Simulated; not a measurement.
# Cm2O4, r2SCAN +U: a self-consistent calculation at fixed positions

Program: an electronic-structure code (development build), plane waves with its own PAW datasets. The cell is a known structure type with other elements put in, at an estimated volume. It was generated, and needn't be a real material.

## Input

Lengths are in Å, energies in eV and positions fractional. Keys for the starting density, mixing and convergence are left out.

```yaml
crystal:
  lattice:
    - [2.69364047, 2.69364047, 0.0]
    - [-2.69364047, 2.69364047, 0.0]
    - [0.0, 0.0, 5.38728093]
  atoms:
    - { symbol: Cm, position: [0.0, 0.0, 0.0], spin: 6.0 }
    - { symbol: Cm, position: [0.5, 0.5, 0.5], spin: 6.0 }
    - { symbol: O, position: [0.5, 0.0, 0.25] }
    - { symbol: O, position: [0.0, 0.5, 0.75] }
    - { symbol: O, position: [0.5, 0.0, 0.75] }
    - { symbol: O, position: [0.0, 0.5, 0.25] }
kpoints:
  mp_grid: { grid: [5, 5, 4], shift: [0.5, 0.5, 0.0] }
magnetization:
  spin_polarized: true
scf:
  occupations: { method: fermi_dirac, width: 0.0221 }
hamiltonian:
  pseudopotentials: { kind: paw }
  xc: r2scan
  hubbard:
    projectors: all-electron-ortho-atomic
    sites: [{ species: Cm, l: f, u_eff: 2.63 }]
basis:
  ecutwfc: 500
```

## Result

- Free energy: -34679.4158 eV per cell, -5779.9026 eV per atom (its zero depends on the PAW datasets)
- Energy extrapolated to zero smearing: -34679.4116 eV per cell
- Valence electrons: 60
- k-points at the start of the run: 18
- Spin: collinear
- Total spin moment of the cell: about 12.0 μB

Electrons near each atom are the smooth valence density's integral over a sphere (radii in Å: Cm 1.40, O 0.95). The spheres may overlap, only waves up to 11 Å⁻¹ are summed, and the values aren't ionic charges. The spin moments are the program's own, from other spheres that don't overlap.

| Atom | Electrons | Spin moment, μB |
|---|---|---|
| Cm 1 | 15.45 | 6.10 |
| Cm 2 | 15.45 | 6.10 |
| O 3 | 5.72 | -0.30 |
| O 4 | 5.72 | -0.30 |
| O 5 | 5.72 | -0.30 |
| O 6 | 5.72 | -0.30 |

Long-wave Fourier components of the smooth valence density, as its integral over the cell times exp(-iG·r), in electrons:

| h k l | d, Å | Re | Im |
|---|---|---|---|
| 0 1 1 | 3.110 | 19.8 | 0.00 |
| 0 1 -1 | 3.110 | 19.8 | 0.00 |
| 1 0 1 | 3.110 | 19.8 | 0.00 |
| 1 0 -1 | 3.110 | 19.8 | 0.00 |
| 1 1 0 | 2.694 | 0.09 | 0.00 |
| 1 -1 0 | 2.694 | 0.09 | 0.00 |
| 0 0 2 | 2.694 | 0.10 | 0.00 |
| 0 2 0 | 1.905 | 21.2 | 0.00 |
| 2 0 0 | 1.905 | 21.2 | 0.00 |
| 1 1 2 | 1.905 | 21.2 | 0.00 |
| 1 1 -2 | 1.905 | 21.2 | 0.00 |
| 1 -1 2 | 1.905 | 21.2 | 0.00 |
| 1 -1 -2 | 1.905 | 21.2 | 0.00 |
| 1 2 1 | 1.624 | 6.78 | 0.00 |

This state isn't known to be the ground state. An open f shell has many self-consistent states, and a run often ends in a higher one.
